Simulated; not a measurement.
# Zn2Te2N4H7, a composed functional: a self-consistent calculation at fixed positions

Program: an electronic-structure code (development build), plane waves with its own PAW datasets. The cell is a crystal's, with a point defect. It was generated, and needn't be a real material.

## Input

Lengths are in Å, energies in eV and positions fractional. Keys for the starting density, mixing and convergence are left out.

```yaml
crystal:
  lattice:
    - [4.191415, -0.021091, -0.007837]
    - [-0.034495, 6.969351, -0.026514]
    - [-1.138518, -0.022039, 7.174042]
  atoms:
    - { symbol: Zn, position: [0.765057, 0.952545, 0.553505] }
    - { symbol: Zn, position: [0.231107, 0.464304, 0.445456] }
    - { symbol: Te, position: [0.78673, 0.32929, 0.634108] }
    - { symbol: Te, position: [0.206263, 0.830693, 0.365495] }
    - { symbol: "N", position: [0.812047, 0.833838, 0.825597] }
    - { symbol: "N", position: [0.173017, 0.333715, 0.185625] }
    - { symbol: H, position: [0.80434, 0.69052, 0.805918] }
    - { symbol: H, position: [0.183338, 0.204481, 0.189261] }
    - { symbol: H, position: [0.048215, 0.871576, 0.877821] }
    - { symbol: H, position: [0.94002, 0.37321, 0.119149] }
    - { symbol: "N", position: [0.597226, 0.896689, 0.926329] }
    - { symbol: "N", position: [0.374354, 0.406733, 0.057517] }
    - { symbol: H, position: [0.619497, 0.037298, 0.91368] }
    - { symbol: H, position: [0.400224, 0.549683, 0.079361] }
    - { symbol: H, position: [0.248964, 0.365074, 0.941634] }
kpoints:
  mp_grid: { grid: [4, 3, 3], shift: [0.0, 0.0, 0.0] }
magnetization:
  spin_polarized: false
scf:
  occupations: { method: fermi_dirac }
  lower_state_search: "off"
hamiltonian:
  pseudopotentials: { kind: paw }
  xc: { exchange: r2scan, correlation: pbe }
basis:
  ecutwfc: 500
```

## Result

- Free energy: -22291.1983 eV per cell, -1486.0799 eV per atom (its zero depends on the PAW datasets)
- Energy extrapolated to zero smearing: -22291.1296 eV per cell
- Valence electrons: 83
- k-points at the start of the run: 19
- Spin: not polarised

Electrons near each atom are the smooth valence density's integral over a sphere (radii in Å: Zn 1.40, Te 1.40, N 1.02, H 0.66). The spheres may overlap, only waves up to 11 Å⁻¹ are summed, and the values aren't ionic charges.

| Atom | Electrons |
|---|---|
| Zn 1 | 11.27 |
| Zn 2 | 11.31 |
| Te 3 | 14.22 |
| Te 4 | 14.23 |
| N 5 | 5.73 |
| N 6 | 5.64 |
| H 7 | 0.99 |
| H 8 | 1.22 |
| H 9 | 0.92 |
| H 10 | 0.90 |
| N 11 | 5.41 |
| N 12 | 5.58 |
| H 13 | 1.04 |
| H 14 | 0.98 |
| H 15 | 1.09 |

Long-wave Fourier components of the smooth valence density, as its integral over the cell times exp(-iG·r), in electrons:

| h k l | d, Å | Re | Im |
|---|---|---|---|
| 0 0 1 | 7.172 | -23.3 | 0.53 |
| 0 1 0 | 6.969 | -0.91 | 0.35 |
| 0 1 -1 | 5.017 | -5.28 | -5.66 |
| 0 1 1 | 4.979 | 4.16 | 4.04 |
| 1 0 0 | 4.138 | 5.84 | -0.83 |
| 1 0 -1 | 3.859 | 22.3 | 0.28 |
| 0 0 2 | 3.586 | 12.5 | 1.26 |
| 1 -1 0 | 3.576 | -4.40 | 15.8 |
| 1 1 0 | 3.541 | 3.54 | 15.0 |
| 0 2 0 | 3.485 | 2.93 | 41.2 |
| 1 -1 -1 | 3.385 | 13.6 | -2.09 |
| 1 1 -1 | 3.367 | -13.6 | -2.73 |
| 1 0 1 | 3.361 | -38.5 | -2.08 |
| 0 1 -2 | 3.199 | 22.4 | -6.73 |

This state isn't known to be the ground state.
